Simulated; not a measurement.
# SbDyNi, r2SCAN: a self-consistent calculation at fixed positions

Program: an electronic-structure code (development build), plane waves with its own PAW datasets. The cell is a known structure type with other elements put in, at an estimated volume. It was generated, and needn't be a real material.

## Input

Lengths are in Å, energies in eV and positions fractional. Keys for the starting density, mixing and convergence are left out.

```yaml
crystal:
  lattice:
    - [0.0, 3.15438601, 3.15438601]
    - [3.15438601, 0.0, 3.15438601]
    - [3.15438601, 3.15438601, 0.0]
  atoms:
    - { symbol: Sb, position: [0.0, 0.0, 0.0] }
    - { symbol: Dy, position: [0.5, 0.5, 0.5] }
    - { symbol: Ni, position: [0.25, 0.25, 0.25] }
kpoints:
  mp_grid: { grid: [5, 5, 5], shift: [0.0, 0.0, 0.0] }
magnetization:
  spin_polarized: false
scf:
  occupations: { method: fermi_dirac }
  lower_state_search: standard
hamiltonian:
  pseudopotentials: { kind: paw }
  xc: r2scan
basis:
  ecutwfc: 500
```

## Result

- Free energy: -22960.5223 eV per cell, -7653.5074 eV per atom (its zero depends on the PAW datasets)
- Energy extrapolated to zero smearing: -22960.3728 eV per cell
- Valence electrons: 53
- k-points at the start of the run: 63 (the crystal's symmetry wasn't imposed)
- Spin: not polarised

Electrons near each atom are the smooth valence density's integral over a sphere (radii in Å: Sb 1.40, Dy 1.40, Ni 1.38). The spheres may overlap, only waves up to 11 Å⁻¹ are summed, and the values aren't ionic charges.

| Atom | Electrons |
|---|---|
| Sb 1 | 13.31 |
| Dy 2 | 17.97 |
| Ni 3 | 17.81 |

Long-wave Fourier components of the smooth valence density, as its integral over the cell times exp(-iG·r), in electrons:

| h k l | d, Å | Re | Im |
|---|---|---|---|
| 0 0 1 | 3.642 | -3.97 | -14.9 |
| 0 1 0 | 3.642 | -3.97 | -14.9 |
| 1 0 0 | 3.642 | -3.97 | -14.9 |
| 1 1 1 | 3.642 | -3.97 | 14.9 |
| 0 1 1 | 3.154 | 8.32 | 0.00 |
| 1 0 1 | 3.154 | 8.32 | 0.00 |
| 1 1 0 | 3.154 | 8.32 | 0.00 |
| 0 1 -1 | 2.231 | 27.8 | 0.00 |
| 1 0 -1 | 2.231 | 27.8 | 0.00 |
| 1 1 2 | 2.231 | 27.8 | 0.00 |
| 1 2 1 | 2.231 | 27.8 | 0.00 |
| 1 -1 0 | 2.231 | 27.8 | 0.00 |
| 2 1 1 | 2.231 | 27.8 | 0.00 |
| 0 1 2 | 1.902 | -2.62 | 9.98 |

This state isn't known to be the ground state.
